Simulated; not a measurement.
# AlBrO4, r2SCAN: a self-consistent calculation at fixed positions

Program: an electronic-structure code (development build), plane waves with its own PAW datasets. The cell is a known structure type with other elements put in, at an estimated volume. It was generated, and needn't be a real material.

## Input

Lengths are in Å, energies in eV and positions fractional. Keys for the starting density, mixing and convergence are left out.

```yaml
crystal:
  lattice:
    - [-2.60358, 2.60358, 3.543017]
    - [2.60358, -2.60358, 3.543017]
    - [2.60358, 2.60358, -3.543017]
  atoms:
    - { symbol: Al, position: [0.0, 0.0, 0.0] }
    - { symbol: Br, position: [0.25, 0.75, 0.5] }
    - { symbol: O, position: [0.368, 0.3899, 0.4979] }
    - { symbol: O, position: [0.6101, 0.108, 0.9781] }
    - { symbol: O, position: [0.892, 0.8701, 0.5021] }
    - { symbol: O, position: [0.1299, 0.632, 0.0219] }
kpoints:
  mp_grid: { grid: [4, 4, 5], shift: [0.0, 0.0, 0.5] }
magnetization:
  spin_polarized: false
scf:
  occupations: { method: fermi_dirac, width: 0.0153 }
  lower_state_search: "off"
hamiltonian:
  pseudopotentials: { kind: paw }
  xc: r2scan
basis:
  ecutwfc: 500
```

## Result

- Free energy: -5598.6004 eV per cell, -933.1001 eV per atom (its zero depends on the PAW datasets)
- Energy extrapolated to zero smearing: -5598.6004 eV per cell
- Valence electrons: 34
- k-points at the start of the run: 42
- Spin: not polarised

Electrons near each atom are the smooth valence density's integral over a sphere (radii in Å: Al 1.40, Br 1.40, O 0.95). The spheres may overlap, only waves up to 11 Å⁻¹ are summed, and the values aren't ionic charges.

| Atom | Electrons |
|---|---|
| Al 1 | 2.07 |
| Br 2 | 6.39 |
| O 3 | 5.52 |
| O 4 | 5.52 |
| O 5 | 5.52 |
| O 6 | 5.52 |

Long-wave Fourier components of the smooth valence density, as its integral over the cell times exp(-iG·r), in electrons:

| h k l | d, Å | Re | Im |
|---|---|---|---|
| 0 1 0 | 4.196 | 0.99 | 4.94 |
| 0 1 -1 | 4.196 | 0.99 | -4.94 |
| 1 0 0 | 4.196 | 0.99 | -4.94 |
| 1 0 -1 | 4.196 | 0.99 | 4.94 |
| 0 0 1 | 3.682 | -2.75 | 0.00 |
| 1 -1 0 | 3.682 | -2.75 | 0.00 |
| 1 1 -1 | 3.543 | -3.78 | 0.00 |
| 1 -1 1 | 2.604 | -13.8 | 0.00 |
| 1 -1 -1 | 2.604 | -13.8 | 0.00 |
| 0 2 -1 | 2.553 | 1.93 | -15.6 |
| 1 1 0 | 2.553 | 1.93 | 15.6 |
| 1 1 -2 | 2.553 | 1.93 | 15.6 |
| 2 0 -1 | 2.553 | 1.93 | -15.6 |
| 0 1 1 | 2.212 | 1.29 | -0.20 |

This state isn't known to be the ground state.
